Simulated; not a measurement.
# Yb2Br4, PBE: a self-consistent calculation at fixed positions

Program: an electronic-structure code (development build), plane waves with its own PAW datasets. The cell is strained, with displaced atoms. It was generated, and needn't be a real material.

## Input

Lengths are in Å, energies in eV and positions fractional. Keys for the starting density, mixing and convergence are left out.

```yaml
crystal:
  lattice:
    - [6.728632, -0.046334, 0.0326]
    - [-0.048431, 7.032324, 0.040532]
    - [0.021487, 0.025559, 4.407464]
  atoms:
    - { symbol: Yb, position: [0.004648, 0.986213, 0.065964] }
    - { symbol: Yb, position: [0.498142, 0.490841, 0.546483] }
    - { symbol: Br, position: [0.260285, 0.368173, 0.033601] }
    - { symbol: Br, position: [0.725082, 0.695821, 0.08861] }
    - { symbol: Br, position: [0.77346, 0.161487, 0.448624] }
    - { symbol: Br, position: [0.27681, 0.832798, 0.558936] }
kpoints:
  mp_grid: { grid: [3, 3, 4], shift: [0.5, 0.5, 0.0] }
magnetization:
  spin_polarized: false
scf:
  occupations: { method: fermi_dirac }
  lower_state_search: "off"
hamiltonian:
  pseudopotentials: { kind: paw }
  xc: pbe
basis:
  ecutwfc: 420
```

## Result

- Free energy: -38733.5997 eV per cell, -6455.5999 eV per atom (its zero depends on the PAW datasets)
- Energy extrapolated to zero smearing: -38733.5893 eV per cell
- Valence electrons: 76
- k-points at the start of the run: 19
- Spin: not polarised

Electrons near each atom are the smooth valence density's integral over a sphere (radii in Å: Yb 1.40, Br 1.40). The spheres may overlap, only waves up to 11 Å⁻¹ are summed, and the values aren't ionic charges.

| Atom | Electrons |
|---|---|
| Yb 1 | 22.07 |
| Yb 2 | 22.06 |
| Br 3 | 6.14 |
| Br 4 | 6.15 |
| Br 5 | 6.16 |
| Br 6 | 6.12 |

Long-wave Fourier components of the smooth valence density, as the integral over the cell of the density times exp(-iG·r), in electrons:

| h k l | d, Å | Re | Im |
|---|---|---|---|
| 0 1 0 | 7.032 | 0.04 | 2.02 |
| 1 0 0 | 6.728 | -1.45 | -0.93 |
| 1 -1 0 | 4.895 | 40.4 | 0.58 |
| 1 1 0 | 4.828 | 40.7 | 2.62 |
| 0 0 1 | 4.407 | -1.08 | -5.59 |
| 0 1 1 | 3.754 | 26.7 | -8.61 |
| 0 1 -1 | 3.715 | 26.7 | 14.1 |
| 1 0 1 | 3.703 | 37.4 | -13.6 |
| 1 0 -1 | 3.670 | 29.7 | 11.8 |
| 0 2 0 | 3.516 | 28.8 | 6.37 |
| 2 0 0 | 3.364 | 21.8 | 1.02 |
| 1 1 1 | 3.280 | -9.99 | 1.52 |
| 1 -1 -1 | 3.277 | 9.25 | 4.03 |
| 1 -1 1 | 3.274 | 10.6 | -5.15 |

This state isn't known to be the ground state.
